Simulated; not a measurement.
# ErSnPd2, r2SCAN: a self-consistent calculation at fixed positions

Program: an electronic-structure code (development build), plane waves with its own PAW datasets. The cell matches entry 1524550 of the Crystallography Open Database, at 1.007 times its volume per atom.

## Input

Lengths are in Å, energies in eV and positions fractional. Keys for the starting density, mixing and convergence are left out.

```yaml
crystal:
  lattice:
    - [0.0, 3.35033647, 3.35033647]
    - [3.35033647, 0.0, 3.35033647]
    - [3.35033647, 3.35033647, 0.0]
  atoms:
    - { symbol: Er, position: [0.0, 0.0, 0.0] }
    - { symbol: Sn, position: [0.5, 0.5, 0.5] }
    - { symbol: Pd, position: [0.25, 0.25, 0.25] }
    - { symbol: Pd, position: [0.75, 0.75, 0.75] }
kpoints:
  mp_grid: { grid: [5, 5, 5], shift: [0.0, 0.0, 0.0] }
magnetization:
  spin_polarized: true
scf:
  occupations: { method: gaussian, width: 0.0548 }
hamiltonian:
  pseudopotentials: { kind: paw }
  xc: r2scan
basis:
  ecutwfc: 500
```

## Result

- Free energy: -32113.2569 eV per cell, -8028.3142 eV per atom (its zero depends on the PAW datasets)
- Energy extrapolated to zero smearing: -32113.2539 eV per cell
- Valence electrons: 72
- k-points at the start of the run: 63 (the crystal's symmetry wasn't imposed)
- Spin: collinear
- Total spin moment of the cell: about 3.1 μB

Electrons near each atom are the smooth valence density's integral over a sphere (radii in Å: Er 1.40, Sn 1.40, Pd 1.40). The spheres may overlap, only waves up to 11 Å⁻¹ are summed, and the values aren't ionic charges. The spin moments are the program's own, from other spheres that don't overlap.

| Atom | Electrons | Spin moment, μB |
|---|---|---|
| Er 1 | 19.91 | 2.96 |
| Sn 2 | 12.32 | 0.01 |
| Pd 3 | 17.39 | 0.03 |
| Pd 4 | 17.39 | 0.03 |

Long-wave Fourier components of the smooth valence density, as its integral over the cell times exp(-iG·r), in electrons:

| h k l | d, Å | Re | Im |
|---|---|---|---|
| 0 0 1 | 3.869 | 6.73 | 0.00 |
| 0 1 0 | 3.869 | 6.73 | 0.00 |
| 1 0 0 | 3.869 | 6.73 | 0.00 |
| 1 1 1 | 3.869 | 6.73 | 0.00 |
| 0 1 1 | 3.350 | -1.07 | 0.00 |
| 1 0 1 | 3.350 | -1.07 | 0.00 |
| 1 1 0 | 3.350 | -1.07 | 0.00 |
| 1 2 1 | 2.369 | 36.9 | 0.00 |
| 2 1 1 | 2.369 | 36.9 | 0.00 |
| 0 1 -1 | 2.369 | 36.9 | 0.00 |
| 1 0 -1 | 2.369 | 36.9 | 0.00 |
| 1 1 2 | 2.369 | 36.9 | 0.00 |
| 1 -1 0 | 2.369 | 36.9 | 0.00 |
| 0 1 2 | 2.020 | 4.95 | 0.00 |

This state isn't known to be the ground state. An open f shell has many self-consistent states, and a run often ends in a higher one.
